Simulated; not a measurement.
# Br6BK2, r2SCAN: a self-consistent calculation at fixed positions

Program: an electronic-structure code (development build), plane waves with its own PAW datasets. The cell is a known structure type with other elements put in, then strained and with its atoms displaced. It was generated, and needn't be a real material.

## Input

Lengths are in Å, energies in eV and positions fractional. Keys for the starting density, mixing and convergence are left out.

```yaml
crystal:
  lattice:
    - [-0.006705, 4.99745, 5.029797]
    - [5.150281, -0.027881, 5.050973]
    - [5.272229, 5.140575, -0.149829]
  atoms:
    - { symbol: Br, position: [0.734399, 0.213414, 0.291274] }
    - { symbol: Br, position: [0.295579, 0.721105, 0.200986] }
    - { symbol: Br, position: [0.257469, 0.723117, 0.737938] }
    - { symbol: Br, position: [0.801227, 0.244174, 0.745924] }
    - { symbol: Br, position: [0.189897, 0.274891, 0.774518] }
    - { symbol: Br, position: [0.741443, 0.797746, 0.249888] }
    - { symbol: B, position: [0.518485, 0.546447, 0.446597] }
    - { symbol: K, position: [0.282327, 0.236818, 0.247987] }
    - { symbol: K, position: [0.79596, 0.715345, 0.814121] }
kpoints:
  mp_grid: { grid: [3, 3, 3], shift: [0.0, 0.5, 0.0] }
magnetization:
  spin_polarized: false
scf:
  occupations: { method: fermi_dirac }
  lower_state_search: "off"
hamiltonian:
  pseudopotentials: { kind: paw }
  xc: r2scan
basis:
  ecutwfc: 500
```

## Result

- Free energy: -20003.9289 eV per cell, -2222.6588 eV per atom (its zero depends on the PAW datasets)
- Energy extrapolated to zero smearing: -20003.8628 eV per cell
- Valence electrons: 63
- k-points at the start of the run: 14
- Spin: not polarised

Electrons near each atom are the smooth valence density's integral over a sphere (radii in Å: Br 1.40, B 1.15, K 1.40). The spheres may overlap, only waves up to 11 Å⁻¹ are summed, and the values aren't ionic charges.

| Atom | Electrons |
|---|---|
| Br 1 | 5.97 |
| Br 2 | 6.01 |
| Br 3 | 5.98 |
| Br 4 | 5.93 |
| Br 5 | 5.95 |
| Br 6 | 6.01 |
| B 7 | 1.90 |
| K 8 | 7.80 |
| K 9 | 7.83 |

Long-wave Fourier components of the smooth valence density, as its integral over the cell times exp(-iG·r), in electrons:

| h k l | d, Å | Re | Im |
|---|---|---|---|
| 0 0 1 | 6.091 | 1.41 | -0.97 |
| 0 1 0 | 5.904 | -2.85 | 0.28 |
| 1 0 0 | 5.867 | -0.48 | 0.41 |
| 1 1 1 | 5.858 | -1.24 | 0.51 |
| 0 1 1 | 5.212 | -2.40 | -0.75 |
| 1 1 0 | 5.112 | -1.99 | 0.91 |
| 1 0 1 | 5.080 | 0.03 | 8.42 |
| 1 0 -1 | 3.695 | 4.97 | -7.86 |
| 1 1 2 | 3.678 | 3.80 | -7.30 |
| 0 1 -1 | 3.664 | 3.75 | 6.70 |
| 1 2 1 | 3.606 | 5.58 | -1.77 |
| 1 -1 0 | 3.599 | 4.38 | 3.35 |
| 2 1 1 | 3.545 | 4.19 | -3.42 |
| 0 1 2 | 3.181 | -0.19 | 1.05 |

This state isn't known to be the ground state.
